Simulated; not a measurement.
# Yb3Co9, revPBE: a self-consistent calculation at fixed positions

Program: an electronic-structure code (development build), plane waves with its own PAW datasets. The cell is a known structure type with other elements put in, at an estimated volume. It was generated, and needn't be a real material.

## Input

Lengths are in Å, energies in eV and positions fractional. Keys for the starting density, mixing and convergence are left out.

```yaml
crystal:
  lattice:
    - [2.45303229, 4.24877566, 0.0]
    - [-2.45303229, 4.24877566, 0.0]
    - [-2.45303229, 1.41625524, 7.96502116]
  atoms:
    - { symbol: Yb, position: [0.14016, 0.71968, 0.42048] }
    - { symbol: Yb, position: [0.85984, 0.28032, 0.57952] }
    - { symbol: Co, position: [0.5, 0.0, 0.5] }
    - { symbol: Co, position: [0.3334, 0.3332, 0.0002] }
    - { symbol: Co, position: [0.6666, 0.6668, 0.9998] }
    - { symbol: Co, position: [0.58406, 0.83188, 0.24318] }
    - { symbol: Co, position: [0.58406, 0.34088, 0.24318] }
    - { symbol: Co, position: [0.07506, 0.34088, 0.24318] }
    - { symbol: Co, position: [0.41594, 0.16812, 0.75682] }
    - { symbol: Co, position: [0.92494, 0.65912, 0.75682] }
    - { symbol: Co, position: [0.41594, 0.65912, 0.75682] }
    - { symbol: Yb, position: [0.0, 0.0, 0.0] }
kpoints:
  mp_grid: { grid: [4, 5, 3], shift: [0.0, 0.0, 0.0] }
magnetization:
  spin_polarized: false
scf:
  occupations: { method: fermi_dirac }
  lower_state_search: "off"
hamiltonian:
  pseudopotentials: { kind: paw }
  xc: revpbe
basis:
  ecutwfc: 420
```

## Result

- Free energy: -87577.2807 eV per cell, -7298.1067 eV per atom (its zero depends on the PAW datasets)
- Energy extrapolated to zero smearing: -87576.7098 eV per cell
- Valence electrons: 225
- k-points at the start of the run: 31
- Spin: not polarised

Electrons near each atom are the smooth valence density's integral over a sphere (radii in Å: Yb 1.40, Co 1.39). The spheres may overlap, only waves up to 11 Å⁻¹ are summed, and the values aren't ionic charges.

| Atom | Electrons |
|---|---|
| Yb 1 | 22.22 |
| Yb 2 | 22.22 |
| Co 3 | 16.92 |
| Co 4 | 16.96 |
| Co 5 | 16.96 |
| Co 6 | 17.00 |
| Co 7 | 17.00 |
| Co 8 | 17.00 |
| Co 9 | 17.00 |
| Co 10 | 17.00 |
| Co 11 | 17.00 |
| Yb 12 | 22.13 |

Long-wave Fourier components of the smooth valence density, as its integral over the cell times exp(-iG·r), in electrons:

| h k l | d, Å | Re | Im |
|---|---|---|---|
| 0 0 1 | 7.965 | 3.38 | 0.00 |
| 0 1 1 | 4.183 | -9.14 | 0.00 |
| 1 0 0 | 4.183 | -9.14 | 0.00 |
| 1 1 0 | 4.183 | -9.14 | 0.00 |
| 1 1 1 | 4.003 | -4.96 | 0.00 |
| 0 1 0 | 4.003 | -4.96 | 0.00 |
| 1 0 -1 | 4.003 | -4.96 | 0.00 |
| 0 0 2 | 3.982 | -2.87 | 0.00 |
| 0 1 2 | 3.462 | -1.28 | 0.00 |
| 1 0 1 | 3.462 | -1.28 | 0.00 |
| 1 1 -1 | 3.462 | -1.28 | 0.00 |
| 0 1 -1 | 3.175 | 1.12 | 0.00 |
| 1 0 -2 | 3.175 | 1.12 | 0.00 |
| 1 1 2 | 3.175 | 1.12 | 0.00 |

This state isn't known to be the ground state.
